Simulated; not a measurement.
# TbP6Mn6, a composed functional: a self-consistent calculation at fixed positions

Program: an electronic-structure code (development build), plane waves with its own PAW datasets. The cell is a known structure type with other elements put in, at an estimated volume. It was generated, and needn't be a real material.

## Input

Lengths are in Å, energies in eV and positions fractional. Keys for the starting density, mixing and convergence are left out.

```yaml
crystal:
  lattice:
    - [2.603072, 4.508652, 0.0]
    - [-2.603072, 4.508652, 0.0]
    - [0.0, 0.0, 8.494581]
  atoms:
    - { symbol: Tb, position: [0.0, 0.0, 0.0] }
    - { symbol: P, position: [0.3333, 0.3334, 0.5] }
    - { symbol: P, position: [0.6666, 0.6667, 0.5] }
    - { symbol: P, position: [0.3333, 0.3334, 0.0] }
    - { symbol: P, position: [0.6666, 0.6667, 0.0] }
    - { symbol: P, position: [0.0, 0.0, 0.6624] }
    - { symbol: P, position: [0.0, 0.0, 0.3376] }
    - { symbol: Mn, position: [0.5, 0.5, 0.7525] }
    - { symbol: Mn, position: [0.5, 0.0, 0.7525] }
    - { symbol: Mn, position: [0.0, 0.5, 0.7525] }
    - { symbol: Mn, position: [0.0, 0.5, 0.2475] }
    - { symbol: Mn, position: [0.5, 0.0, 0.2475] }
    - { symbol: Mn, position: [0.5, 0.5, 0.2475] }
kpoints:
  mp_grid: { grid: [4, 4, 2], shift: [0.0, 0.0, 0.5] }
magnetization:
  spin_polarized: false
scf:
  occupations: { method: fermi_dirac }
  lower_state_search: "off"
hamiltonian:
  pseudopotentials: { kind: paw }
  xc: { exchange: { slater: 0.44, rpw86: 0.56 }, correlation: pbesol }
basis:
  ecutwfc: 420
```

## Result

- Free energy: -37614.8157 eV per cell, -2893.4474 eV per atom (its zero depends on the PAW datasets)
- Energy extrapolated to zero smearing: -37614.0498 eV per cell
- Valence electrons: 139
- k-points at the start of the run: 7
- Spin: not polarised

Electrons near each atom are the smooth valence density's integral over a sphere (radii in Å: Tb 1.40, P 1.39, Mn 1.40). The spheres may overlap, only waves up to 11 Å⁻¹ are summed, and the values aren't ionic charges.

| Atom | Electrons |
|---|---|
| Tb 1 | 16.94 |
| P 2 | 4.32 |
| P 3 | 4.32 |
| P 4 | 4.56 |
| P 5 | 4.56 |
| P 6 | 4.29 |
| P 7 | 4.29 |
| Mn 8 | 14.58 |
| Mn 9 | 14.58 |
| Mn 10 | 14.58 |
| Mn 11 | 14.58 |
| Mn 12 | 14.58 |
| Mn 13 | 14.58 |

Long-wave Fourier components of the smooth valence density, as its integral over the cell times exp(-iG·r), in electrons:

| h k l | d, Å | Re | Im |
|---|---|---|---|
| 0 0 1 | 8.495 | 14.4 | 0.00 |
| 0 1 0 | 4.509 | -10.3 | 0.00 |
| 1 0 0 | 4.509 | -10.3 | 0.00 |
| 1 1 0 | 4.509 | -10.3 | 0.00 |
| 0 0 2 | 4.247 | -50.2 | 0.00 |
| 0 1 1 | 3.982 | 10.7 | 0.00 |
| 0 1 -1 | 3.982 | 10.7 | 0.00 |
| 1 0 1 | 3.982 | 10.7 | 0.00 |
| 1 0 -1 | 3.982 | 10.7 | 0.00 |
| 1 1 1 | 3.982 | 10.7 | 0.00 |
| 1 1 -1 | 3.982 | 10.7 | 0.00 |
| 0 1 2 | 3.092 | 27.7 | 0.00 |
| 0 1 -2 | 3.092 | 27.7 | 0.00 |
| 1 0 2 | 3.092 | 27.7 | 0.00 |

This state isn't known to be the ground state.
